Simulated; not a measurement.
# Nb4O12K4, PBE +U: a self-consistent calculation at fixed positions

Program: an electronic-structure code (development build), plane waves with its own PAW datasets. The cell is a crystal's, with a point defect. It was generated, and needn't be a real material.

## Input

Lengths are in Å, energies in eV and positions fractional. Keys for the starting density, mixing and convergence are left out.

```yaml
crystal:
  lattice:
    - [4.05384387, 4.05384387, 0.0]
    - [-4.05384387, 4.05384387, 0.0]
    - [0.0, 0.0, 8.10768775]
  atoms:
    - { symbol: Nb, position: [0.0, 0.0, 0.0], spin: 1.0 }
    - { symbol: Nb, position: [0.0, 0.0, 0.5] }
    - { symbol: Nb, position: [0.5, 0.5, 0.0] }
    - { symbol: Nb, position: [0.5, 0.5, 0.5] }
    - { symbol: O, position: [0.26443902, 0.73556098, 0.0] }
    - { symbol: O, position: [0.25, 0.75, 0.5] }
    - { symbol: O, position: [0.73556098, 0.26443902, 0.0] }
    - { symbol: O, position: [0.75, 0.25, 0.5] }
    - { symbol: O, position: [0.26443902, 0.26443902, 0.0] }
    - { symbol: O, position: [0.25, 0.25, 0.5] }
    - { symbol: O, position: [0.73556098, 0.73556098, 0.0] }
    - { symbol: O, position: [0.75, 0.75, 0.5] }
    - { symbol: O, position: [0.0, 0.0, 0.26443902] }
    - { symbol: O, position: [0.0, 0.0, 0.73556098] }
    - { symbol: O, position: [0.5, 0.5, 0.25] }
    - { symbol: O, position: [0.5, 0.5, 0.75] }
    - { symbol: K, position: [0.5, 0.0, 0.25] }
    - { symbol: K, position: [0.5, 0.0, 0.75] }
    - { symbol: K, position: [0.0, 0.5, 0.25] }
    - { symbol: K, position: [0.0, 0.5, 0.75] }
kpoints:
  mp_grid: { grid: [3, 3, 3], shift: [0.0, 0.0, 0.5] }
magnetization:
  spin_polarized: true
scf:
  occupations: { method: fermi_dirac }
hamiltonian:
  pseudopotentials: { kind: paw }
  xc: pbe
  hubbard:
    projectors: all-electron-ortho-atomic
    sites: [{ species: Nb, l: d, u_eff: 4.98 }]
basis:
  ecutwfc: 420
total_charge: -1
```

## Result

- Free energy: -31158.0956 eV per cell, -1557.9048 eV per atom (its zero depends on the PAW datasets)
- Energy extrapolated to zero smearing: -31158.0952 eV per cell
- Valence electrons: 161
- k-points at the start of the run: 14 (the crystal's symmetry wasn't imposed)
- Spin: collinear
- Total spin moment of the cell: about 1.0 μB

Electrons near each atom are the smooth valence density's integral over a sphere (radii in Å: Nb 1.40, O 0.95, K 1.40). The spheres may overlap, only waves up to 11 Å⁻¹ are summed, and the values aren't ionic charges. The spin moments are the program's own, from other spheres that don't overlap.

| Atom | Electrons | Spin moment, μB |
|---|---|---|
| Nb 1 | 11.21 | 0.54 |
| Nb 2 | 12.01 | 0.03 |
| Nb 3 | 12.34 | 0.02 |
| Nb 4 | 11.67 | 0.01 |
| O 5 | 5.79 | -0.01 |
| O 6 | 5.77 | 0.00 |
| O 7 | 5.79 | -0.01 |
| O 8 | 5.77 | 0.00 |
| O 9 | 5.79 | -0.01 |
| O 10 | 5.77 | 0.00 |
| O 11 | 5.79 | -0.01 |
| O 12 | 5.77 | 0.00 |
| O 13 | 5.78 | -0.01 |
| O 14 | 5.78 | -0.01 |
| O 15 | 5.77 | 0.00 |
| O 16 | 5.77 | 0.00 |
| K 17 | 7.92 | 0.00 |
| K 18 | 7.92 | 0.00 |
| K 19 | 7.92 | 0.00 |
| K 20 | 7.92 | 0.00 |

Long-wave Fourier components of the smooth valence density, as its integral over the cell times exp(-iG·r), in electrons:

| h k l | d, Å | Re | Im |
|---|---|---|---|
| 0 0 1 | 8.108 | -1.03 | 0.00 |
| 0 1 0 | 5.733 | -2.10 | 0.00 |
| 1 0 0 | 5.733 | -2.04 | 0.00 |
| 0 1 1 | 4.681 | -3.01 | 0.00 |
| 0 1 -1 | 4.681 | -3.01 | 0.00 |
| 1 0 1 | 4.681 | -2.97 | 0.00 |
| 1 0 -1 | 4.681 | -2.97 | 0.00 |
| 0 0 2 | 4.054 | 29.8 | 0.00 |
| 1 1 0 | 4.054 | 29.9 | 0.00 |
| 1 -1 0 | 4.054 | 29.9 | 0.00 |
| 1 1 1 | 3.626 | -0.69 | 0.00 |
| 1 1 -1 | 3.626 | -0.69 | 0.00 |
| 1 -1 1 | 3.626 | -0.69 | 0.00 |
| 1 -1 -1 | 3.626 | -0.69 | 0.00 |

This state isn't known to be the ground state.
